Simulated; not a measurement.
# K4O6Pb4, r2SCAN: a self-consistent calculation at fixed positions

Program: an electronic-structure code (development build), plane waves with its own PAW datasets. The cell is disordered. It was generated, and needn't be a real material.

## Input

Lengths are in Å, energies in eV and positions fractional. Keys for the starting density, mixing and convergence are left out.

```yaml
crystal:
  lattice:
    - [8.371963, 0.592752, 0.219298]
    - [-0.026749, 6.307663, -1.362152]
    - [-0.305243, -0.696886, 6.197797]
  atoms:
    - { symbol: K, position: [0.072275, 0.210941, 0.493658] }
    - { symbol: K, position: [0.471014, 0.738995, 0.339491] }
    - { symbol: K, position: [0.932258, 0.544402, 0.038454] }
    - { symbol: K, position: [0.64555, 0.257552, 0.626117] }
    - { symbol: O, position: [0.474175, 0.227727, 0.98612] }
    - { symbol: O, position: [0.306837, 0.215133, 0.178846] }
    - { symbol: O, position: [0.758368, 0.321914, 0.246711] }
    - { symbol: O, position: [0.19306, 0.838027, 0.583948] }
    - { symbol: O, position: [0.194724, 0.258681, 0.923436] }
    - { symbol: O, position: [0.830148, 0.924309, 0.351566] }
    - { symbol: Pb, position: [0.132673, 0.930236, 0.974219] }
    - { symbol: Pb, position: [0.623252, 0.885391, 0.934946] }
    - { symbol: Pb, position: [0.323981, 0.532684, 0.82992] }
    - { symbol: Pb, position: [0.841, 0.667494, 0.569146] }
kpoints:
  mp_grid: { grid: [2, 3, 3], shift: [0.5, 0.0, 0.0] }
magnetization:
  spin_polarized: false
scf:
  occupations: { method: methfessel_paxton, width: 0.1357 }
  lower_state_search: "off"
hamiltonian:
  pseudopotentials: { kind: paw }
  xc: r2scan
basis:
  ecutwfc: 500
```

## Result

- Free energy: -57252.4975 eV per cell, -4089.4641 eV per atom (its zero depends on the PAW datasets)
- Energy extrapolated to zero smearing: -57252.4984 eV per cell
- Valence electrons: 128
- k-points at the start of the run: 9
- Spin: not polarised

Electrons near each atom are the smooth valence density's integral over a sphere (radii in Å: K 1.40, O 0.95, Pb 1.40). The spheres may overlap, only waves up to 11 Å⁻¹ are summed, and the values aren't ionic charges.

| Atom | Electrons |
|---|---|
| K 1 | 7.88 |
| K 2 | 7.85 |
| K 3 | 7.91 |
| K 4 | 7.88 |
| O 5 | 5.37 |
| O 6 | 5.34 |
| O 7 | 5.39 |
| O 8 | 5.44 |
| O 9 | 5.47 |
| O 10 | 5.44 |
| Pb 11 | 11.97 |
| Pb 12 | 11.93 |
| Pb 13 | 11.99 |
| Pb 14 | 11.97 |

Long-wave Fourier components of the smooth valence density, as the integral over the cell of the density times exp(-iG·r), in electrons:

| h k l | d, Å | Re | Im |
|---|---|---|---|
| 1 0 0 | 8.380 | 1.86 | -2.80 |
| 0 1 0 | 6.109 | 3.19 | 5.51 |
| 0 0 1 | 5.919 | 12.4 | 8.75 |
| 0 1 -1 | 5.144 | 10.3 | 1.43 |
| 1 1 0 | 5.064 | -7.35 | 1.12 |
| 1 0 -1 | 4.863 | -17.5 | -14.7 |
| 1 -1 0 | 4.818 | 8.84 | -5.23 |
| 1 0 1 | 4.806 | -0.19 | -18.8 |
| 1 1 -1 | 4.495 | 1.78 | 5.15 |
| 1 -1 1 | 4.280 | 0.41 | 0.62 |
| 2 0 0 | 4.190 | -13.4 | -3.69 |
| 0 1 1 | 3.704 | -1.85 | -10.3 |
| 2 1 0 | 3.543 | -8.29 | -24.5 |
| 2 0 -1 | 3.440 | -8.32 | -2.69 |

This state isn't known to be the ground state.
